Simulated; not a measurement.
# F12Pt2Mn2, PBE +U: a self-consistent calculation at fixed positions

Program: an electronic-structure code (development build), plane waves with its own PAW datasets. The cell matches entry 1536610 of the Crystallography Open Database, at 0.968 times its volume per atom.

## Input

Lengths are in Å, energies in eV and positions fractional. Keys for the starting density, mixing and convergence are left out.

```yaml
crystal:
  lattice:
    - [2.51747146, -1.45345646, 9.38404551]
    - [-2.51747146, 1.45346635, 4.69202276]
    - [2.51747146, 4.36038917, 0.0]
  atoms:
    - { symbol: F, position: [0.0555, 0.649, 0.1835] }
    - { symbol: F, position: [0.5555, 0.649, 0.6835] }
    - { symbol: F, position: [0.2605, 0.239, 0.6115] }
    - { symbol: F, position: [0.7605, 0.239, 0.1115] }
    - { symbol: F, position: [0.444, 0.872, 0.205] }
    - { symbol: F, position: [0.944, 0.872, 0.705] }
    - { symbol: F, position: [0.4445, 0.351, 0.3165] }
    - { symbol: F, position: [0.9445, 0.351, 0.8165] }
    - { symbol: F, position: [0.2395, 0.761, 0.8885] }
    - { symbol: F, position: [0.7395, 0.761, 0.3885] }
    - { symbol: F, position: [0.056, 0.128, 0.295] }
    - { symbol: F, position: [0.556, 0.128, 0.795] }
    - { symbol: Pt, position: [0.0, 0.0, 0.0] }
    - { symbol: Pt, position: [0.5, 0.0, 0.5] }
    - { symbol: Mn, position: [0.0, 0.5, 0.5], spin: 4.5 }
    - { symbol: Mn, position: [0.5, 0.5, 0.0], spin: -4.5 }
kpoints:
  mp_grid: { grid: [3, 4, 4], shift: [0.0, 0.5, 0.0] }
magnetization:
  spin_polarized: true
scf:
  occupations: { method: fermi_dirac }
hamiltonian:
  pseudopotentials: { kind: paw }
  xc: pbe
  hubbard: { projectors: atomic, sites: [{ species: Mn, l: d, u_eff: 5.15 }] }
basis:
  ecutwfc: 420
```

## Result

- Free energy: -42535.0003 eV per cell, -2658.4375 eV per atom (its zero depends on the PAW datasets)
- Energy extrapolated to zero smearing: -42535.0003 eV per cell
- Valence electrons: 150
- k-points at the start of the run: 24
- Spin: collinear
- Total spin moment of the cell: about 0.0 μB

Electrons near each atom are the smooth valence density's integral over a sphere (radii in Å: F 0.96, Pt 1.40, Mn 1.40). The spheres may overlap, only waves up to 11 Å⁻¹ are summed, and the values aren't ionic charges. The spin moments are the program's own, from other spheres that don't overlap.

| Atom | Electrons | Spin moment, μB |
|---|---|---|
| F 1 | 6.80 | 0.02 |
| F 2 | 6.80 | -0.02 |
| F 3 | 6.80 | 0.02 |
| F 4 | 6.80 | -0.02 |
| F 5 | 6.80 | -0.02 |
| F 6 | 6.80 | 0.02 |
| F 7 | 6.80 | -0.02 |
| F 8 | 6.80 | 0.02 |
| F 9 | 6.80 | -0.02 |
| F 10 | 6.80 | 0.02 |
| F 11 | 6.80 | 0.02 |
| F 12 | 6.80 | -0.02 |
| Pt 13 | 18.22 | 0.02 |
| Pt 14 | 18.22 | -0.02 |
| Mn 15 | 14.41 | 4.13 |
| Mn 16 | 14.41 | -4.13 |

Long-wave Fourier components of the smooth valence density, as its integral over the cell times exp(-iG·r), in electrons:

| h k l | d, Å | Re | Im |
|---|---|---|---|
| 2 1 0 | 4.692 | 8.13 | 0.00 |
| 1 0 1 | 4.165 | 6.88 | 0.00 |
| 0 1 0 | 4.165 | 6.88 | 0.00 |
| 1 0 -1 | 4.165 | 6.88 | 0.00 |
| 1 1 1 | 3.707 | 60.2 | 0.00 |
| 1 1 -1 | 3.707 | 60.2 | 0.00 |
| 2 0 0 | 3.707 | 60.2 | 0.00 |
| 2 2 0 | 2.739 | 28.2 | 0.00 |
| 3 1 1 | 2.739 | 28.2 | 0.00 |
| 3 1 -1 | 2.739 | 28.2 | 0.00 |
| 0 0 2 | 2.518 | 9.91 | 0.00 |
| 1 -1 -1 | 2.518 | 9.91 | 0.00 |
| 1 -1 1 | 2.518 | 9.91 | 0.00 |
| 3 2 1 | 2.365 | -3.05 | 0.00 |

This state isn't known to be the ground state.
